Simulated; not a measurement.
# Cu4Hg2S4, r2SCAN: a self-consistent calculation at fixed positions

Program: an electronic-structure code (development build), plane waves with its own PAW datasets. The cell is a known structure type with other elements put in, then strained and with its atoms displaced. It was generated, and needn't be a real material.

## Input

Lengths are in Å, energies in eV and positions fractional. Keys for the starting density, mixing and convergence are left out.

```yaml
crystal:
  lattice:
    - [3.806138, -0.012758, 0.07759]
    - [-0.025283, 7.536805, -0.020214]
    - [-1.704643, -0.009763, 5.917733]
  atoms:
    - { symbol: Cu, position: [0.614681, 0.152393, 0.412126] }
    - { symbol: Cu, position: [0.375301, 0.654603, 0.098562] }
    - { symbol: Cu, position: [0.373947, 0.846926, 0.594611] }
    - { symbol: Cu, position: [0.61172, 0.345122, 0.901386] }
    - { symbol: Hg, position: [0.000588, 0.003565, 0.999775] }
    - { symbol: Hg, position: [0.010652, 0.5032, 0.501789] }
    - { symbol: S, position: [0.195711, 0.364738, 0.230722] }
    - { symbol: S, position: [0.789387, 0.87294, 0.257662] }
    - { symbol: S, position: [0.801612, 0.624768, 0.766299] }
    - { symbol: S, position: [0.219076, 0.131567, 0.734599] }
kpoints:
  mp_grid: { grid: [5, 3, 3], shift: [0.0, 0.0, 0.0] }
magnetization:
  spin_polarized: false
scf:
  occupations: { method: fermi_dirac }
  lower_state_search: "off"
hamiltonian:
  pseudopotentials: { kind: paw }
  xc: r2scan
basis:
  ecutwfc: 500
```

## Result

- Free energy: -57803.5917 eV per cell, -5780.3592 eV per atom (its zero depends on the PAW datasets)
- Energy extrapolated to zero smearing: -57803.5915 eV per cell
- Valence electrons: 140
- k-points at the start of the run: 23
- Spin: not polarised

Electrons near each atom are the smooth valence density's integral over a sphere (radii in Å: Cu 1.40, Hg 1.40, S 1.32). The spheres may overlap, only waves up to 11 Å⁻¹ are summed, and the values aren't ionic charges.

| Atom | Electrons |
|---|---|
| Cu 1 | 18.34 |
| Cu 2 | 18.36 |
| Cu 3 | 18.32 |
| Cu 4 | 18.44 |
| Hg 5 | 18.95 |
| Hg 6 | 18.95 |
| S 7 | 5.54 |
| S 8 | 5.59 |
| S 9 | 5.58 |
| S 10 | 5.58 |

Long-wave Fourier components of the smooth valence density, as its integral over the cell times exp(-iG·r), in electrons:

| h k l | d, Å | Re | Im |
|---|---|---|---|
| 0 1 0 | 7.537 | 0.41 | -0.36 |
| 0 0 1 | 5.951 | -0.52 | 0.84 |
| 0 1 -1 | 4.682 | -1.61 | -0.19 |
| 0 1 1 | 4.659 | 0.74 | -0.48 |
| 0 2 0 | 3.768 | 5.85 | -1.31 |
| 1 0 0 | 3.679 | -13.6 | -2.80 |
| 1 0 -1 | 3.566 | 0.92 | 1.20 |
| 1 -1 0 | 3.316 | -26.0 | -0.44 |
| 1 1 0 | 3.296 | 25.0 | 2.13 |
| 1 -1 -1 | 3.229 | 25.3 | 0.76 |
| 1 1 -1 | 3.218 | 26.7 | -1.15 |
| 0 2 -1 | 3.191 | 19.6 | 0.37 |
| 0 2 1 | 3.176 | -20.3 | 0.58 |
| 0 0 2 | 2.976 | 36.0 | -1.09 |

This state isn't known to be the ground state.
